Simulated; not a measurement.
# La4Se4, a composed functional: a self-consistent calculation at fixed positions

Program: an electronic-structure code (development build), plane waves with its own PAW datasets. The cell is a known structure type with other elements put in, at an estimated volume. It was generated, and needn't be a real material.

## Input

Lengths are in Å, energies in eV and positions fractional. Keys for the starting density, mixing and convergence are left out.

```yaml
crystal:
  lattice:
    - [2.189995, 3.793183, 0.0]
    - [-2.189995, 3.793183, 0.0]
    - [0.0, 0.0, 14.815285]
  atoms:
    - { symbol: La, position: [0.33333, 0.33334, 0.117] }
    - { symbol: La, position: [0.66666, 0.66667, 0.617] }
    - { symbol: La, position: [0.33333, 0.33334, 0.383] }
    - { symbol: La, position: [0.66667, 0.66667, 0.883] }
    - { symbol: Se, position: [0.0, 0.0, 0.0] }
    - { symbol: Se, position: [0.0, 0.0, 0.5] }
    - { symbol: Se, position: [0.66667, 0.66666, 0.25] }
    - { symbol: Se, position: [0.33334, 0.33333, 0.75] }
kpoints:
  mp_grid: { grid: [3, 3, 1], shift: [0, 0, 0] }
magnetization:
  spin_polarized: false
scf:
  occupations: { method: cold, width: 0.0283 }
hamiltonian:
  pseudopotentials: { kind: paw }
  xc:
    exchange: pbe
    correlation: pbe
    exx: { coeff: 0.41, omega: 0.198 }
basis:
  ecutwfc: 420
```

## Result

The hybrid ran on the mesh above. Its free energy and density were then corrected to a 5×5×2 mesh, by adding the change that a PBE run showed between the two meshes.

- Free energy: -46933.2189 eV per cell, -5866.6524 eV per atom (its zero depends on the PAW datasets)
- Valence electrons: 108
- k-points at the start of the run: 3
- Spin: not polarised

Electrons near each atom are the smooth valence density's integral over a sphere (radii in Å: La 1.40, Se 1.40). The spheres may overlap, only waves up to 11 Å⁻¹ are summed, and the values aren't ionic charges.

| Atom | Electrons |
|---|---|
| La 1 | 8.12 |
| La 2 | 8.12 |
| La 3 | 8.12 |
| La 4 | 8.12 |
| Se 5 | 15.19 |
| Se 6 | 15.19 |
| Se 7 | 15.08 |
| Se 8 | 15.08 |

Long-wave Fourier components of the smooth valence density, as the integral over the cell of the density times exp(-iG·r), in electrons:

| h k l | d, Å | Re | Im |
|---|---|---|---|
| 0 0 2 | 7.408 | 3.54 | 0.00 |
| 0 1 0 | 3.793 | 1.37 | 0.00 |
| 1 0 0 | 3.793 | 1.37 | 0.00 |
| 1 1 0 | 3.793 | 1.37 | 0.00 |
| 0 0 4 | 3.704 | 28.7 | 0.00 |
| 0 1 1 | 3.675 | 8.95 | 0.00 |
| 0 1 -1 | 3.675 | -8.95 | 0.00 |
| 1 0 1 | 3.675 | 8.95 | 0.00 |
| 1 0 -1 | 3.675 | -8.95 | 0.00 |
| 1 1 1 | 3.675 | -8.95 | 0.00 |
| 1 1 -1 | 3.675 | 8.95 | 0.00 |
| 0 1 2 | 3.376 | 34.2 | 0.00 |
| 0 1 -2 | 3.376 | 34.2 | 0.00 |
| 1 0 2 | 3.376 | 34.2 | 0.00 |

This state isn't known to be the ground state.
